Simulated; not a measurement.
# Cu2Ni2S4, a composed functional: a self-consistent calculation at fixed positions

Program: an electronic-structure code (development build), plane waves with its own PAW datasets. The cell is a known structure type with other elements put in, then strained and with its atoms displaced. It was generated, and needn't be a real material.

## Input

Lengths are in Å, energies in eV and positions fractional. Keys for the starting density, mixing and convergence are left out.

```yaml
crystal:
  lattice:
    - [0.005121, 5.093509, -0.10287]
    - [4.80657, 0.005121, 0.133147]
    - [2.274986, 2.650418, -5.218]
  atoms:
    - { symbol: Cu, position: [0.005682, 0.983056, 0.001824] }
    - { symbol: Cu, position: [0.768134, 0.261215, 0.483869] }
    - { symbol: Ni, position: [0.492193, 0.511895, 0.981781] }
    - { symbol: Ni, position: [0.237517, 0.740282, 0.490787] }
    - { symbol: S, position: [0.378093, 0.400658, 0.7447] }
    - { symbol: S, position: [0.594963, 0.129114, 0.239206] }
    - { symbol: S, position: [0.862252, 0.870819, 0.751532] }
    - { symbol: S, position: [0.143057, 0.618039, 0.252532] }
kpoints:
  mp_grid: { grid: [3, 3, 2], shift: [0, 0, 0] }
magnetization:
  spin_polarized: false
scf:
  occupations: { method: fermi_dirac }
hamiltonian:
  pseudopotentials: { kind: paw }
  xc: { preset: r2scan0, exx: 0.235 }
basis:
  ecutwfc: 500
```

## Result

The hybrid ran on the mesh above. Its free energy and density were then corrected to a 4×4×4 mesh, by adding the change that an r2SCAN run showed between the two meshes.

- Free energy: -28566.6181 eV per cell, -3570.8273 eV per atom (its zero depends on the PAW datasets)
- Valence electrons: 98
- k-points at the start of the run: 10
- Spin: not polarised

Electrons near each atom are the smooth valence density's integral over a sphere (radii in Å: Cu 1.40, Ni 1.38, S 1.32). The spheres may overlap, only waves up to 11 Å⁻¹ are summed, and the values aren't ionic charges.

| Atom | Electrons |
|---|---|
| Cu 1 | 18.91 |
| Cu 2 | 18.99 |
| Ni 3 | 18.40 |
| Ni 4 | 18.28 |
| S 5 | 5.62 |
| S 6 | 5.47 |
| S 7 | 5.60 |
| S 8 | 5.85 |

Long-wave Fourier components of the smooth valence density, as its integral over the cell times exp(-iG·r), in electrons:

| h k l | d, Å | Re | Im |
|---|---|---|---|
| 0 0 1 | 5.224 | 0.14 | -1.00 |
| 1 0 1 | 4.649 | -2.53 | -3.60 |
| 1 0 0 | 4.507 | 2.99 | -1.03 |
| 0 1 0 | 4.453 | -1.84 | 2.30 |
| 0 1 1 | 4.278 | 1.88 | 1.65 |
| 1 1 1 | 3.499 | 0.18 | 1.30 |
| 1 -1 0 | 3.487 | -0.14 | 0.47 |
| 1 -1 1 | 2.992 | 54.9 | 13.0 |
| 1 0 2 | 2.929 | 3.66 | -2.44 |
| 1 1 0 | 2.923 | 55.2 | 9.68 |
| 0 1 -1 | 2.893 | 4.36 | 5.13 |
| 1 1 2 | 2.892 | 55.1 | -2.49 |
| 1 0 -1 | 2.823 | -1.62 | -0.32 |
| 1 -1 -1 | 2.816 | 54.8 | -13.4 |

This state isn't known to be the ground state.
